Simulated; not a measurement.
# RbH, PBE0: a self-consistent calculation at fixed positions

Program: an electronic-structure code (development build), plane waves with its own PAW datasets. The cell matches entry 4106785 of the Crystallography Open Database, at 1.032 times its volume per atom.

## Input

Lengths are in Å, energies in eV and positions fractional. Keys for the starting density, mixing and convergence are left out.

```yaml
crystal:
  lattice:
    - [0.0, 3.044815, 3.044815]
    - [3.044815, 0.0, 3.044815]
    - [3.044815, 3.044815, 0.0]
  atoms:
    - { symbol: Rb, position: [0.0, 0.0, 0.0] }
    - { symbol: H, position: [0.5, 0.5, 0.5] }
kpoints:
  mp_grid: { grid: [3, 3, 3], shift: [0, 0, 0] }
magnetization:
  spin_polarized: false
scf:
  occupations: { method: fermi_dirac }
hamiltonian:
  pseudopotentials: { kind: paw }
  xc: pbe0
basis:
  ecutwfc: 420
```

## Result

The hybrid ran on the mesh above. Its free energy and density were then corrected to a 5×5×5 mesh, by adding the change that a PBE run showed between the two meshes.

- Free energy: -3285.9294 eV per cell, -1642.9647 eV per atom (its zero depends on the PAW datasets)
- Valence electrons: 10
- k-points at the start of the run: 4
- Spin: not polarised

Electrons near each atom are the smooth valence density's integral over a sphere (radii in Å: Rb 1.40, H 0.66). The spheres may overlap, only waves up to 11 Å⁻¹ are summed, and the values aren't ionic charges.

| Atom | Electrons |
|---|---|
| Rb 1 | 7.46 |
| H 2 | 0.59 |

Long-wave Fourier components of the smooth valence density, as its integral over the cell times exp(-iG·r), in electrons:

| h k l | d, Å | Re | Im |
|---|---|---|---|
| 0 0 1 | 3.516 | 4.02 | 0.00 |
| 0 1 0 | 3.516 | 4.02 | 0.00 |
| 1 0 0 | 3.516 | 4.02 | 0.00 |
| 1 1 1 | 3.516 | 4.02 | 0.00 |
| 0 1 1 | 3.045 | 5.15 | 0.00 |
| 1 0 1 | 3.045 | 5.15 | 0.00 |
| 1 1 0 | 3.045 | 5.15 | 0.00 |
| 0 1 -1 | 2.153 | 2.76 | 0.00 |
| 1 0 -1 | 2.153 | 2.76 | 0.00 |
| 1 1 2 | 2.153 | 2.76 | 0.00 |
| 1 -1 0 | 2.153 | 2.76 | 0.00 |
| 1 2 1 | 2.153 | 2.76 | 0.00 |
| 2 1 1 | 2.153 | 2.76 | 0.00 |
| 0 1 2 | 1.836 | 1.02 | 0.00 |

This state isn't known to be the ground state.
